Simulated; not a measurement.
# NSnSc, a composed functional: a self-consistent calculation at fixed positions

Program: an electronic-structure code (development build), plane waves with its own PAW datasets. The cell is a known structure type with other elements put in, then strained and with its atoms displaced. It was generated, and needn't be a real material.

## Input

Lengths are in Å, energies in eV and positions fractional. Keys for the starting density, mixing and convergence are left out.

```yaml
crystal:
  lattice:
    - [0.053057, 2.871295, 2.925766]
    - [3.007362, 0.059498, 2.919324]
    - [3.195855, 3.053347, -0.128995]
  atoms:
    - { symbol: "N", position: [0.5004, 0.483732, 0.500511] }
    - { symbol: Sn, position: [0.986915, 0.996376, 0.957557] }
    - { symbol: Sc, position: [0.27374, 0.23472, 0.262348] }
kpoints:
  mp_grid: { grid: [5, 5, 5], shift: [0.5, 0.0, 0.0] }
magnetization:
  spin_polarized: false
scf:
  occupations: { method: methfessel_paxton, width: 0.1905 }
  lower_state_search: "off"
hamiltonian:
  pseudopotentials: { kind: paw }
  xc: { exchange: r2scan, correlation: pbesol }
basis:
  ecutwfc: 500
```

## Result

- Free energy: -8574.3417 eV per cell, -2858.1139 eV per atom (its zero depends on the PAW datasets)
- Energy extrapolated to zero smearing: -8574.3406 eV per cell
- Valence electrons: 30
- k-points at the start of the run: 63
- Spin: not polarised

Electrons near each atom are the smooth valence density's integral over a sphere (radii in Å: N 1.02, Sn 1.40, Sc 1.40). The spheres may overlap, only waves up to 11 Å⁻¹ are summed, and the values aren't ionic charges.

| Atom | Electrons |
|---|---|
| N 1 | 4.49 |
| Sn 2 | 12.51 |
| Sc 3 | 9.82 |

Long-wave Fourier components of the smooth valence density, as its integral over the cell times exp(-iG·r), in electrons:

| h k l | d, Å | Re | Im |
|---|---|---|---|
| 0 0 1 | 3.651 | 4.65 | -4.79 |
| 1 1 1 | 3.449 | 5.69 | 9.91 |
| 1 0 0 | 3.366 | 4.14 | -6.04 |
| 0 1 0 | 3.363 | 5.88 | -7.02 |
| 0 1 1 | 3.065 | 4.92 | 2.59 |
| 1 1 0 | 2.983 | 5.18 | 1.56 |
| 1 0 1 | 2.924 | 4.84 | 4.14 |
| 1 1 2 | 2.204 | 11.7 | 2.79 |
| 1 0 -1 | 2.184 | 12.5 | -1.36 |
| 0 1 -1 | 2.130 | 12.1 | -0.35 |
| 1 2 1 | 2.094 | 11.6 | 2.40 |
| 2 1 1 | 2.049 | 11.0 | 1.39 |
| 1 -1 0 | 2.037 | 11.4 | -0.91 |
| 0 1 2 | 1.909 | 2.56 | 6.15 |

This state isn't known to be the ground state.
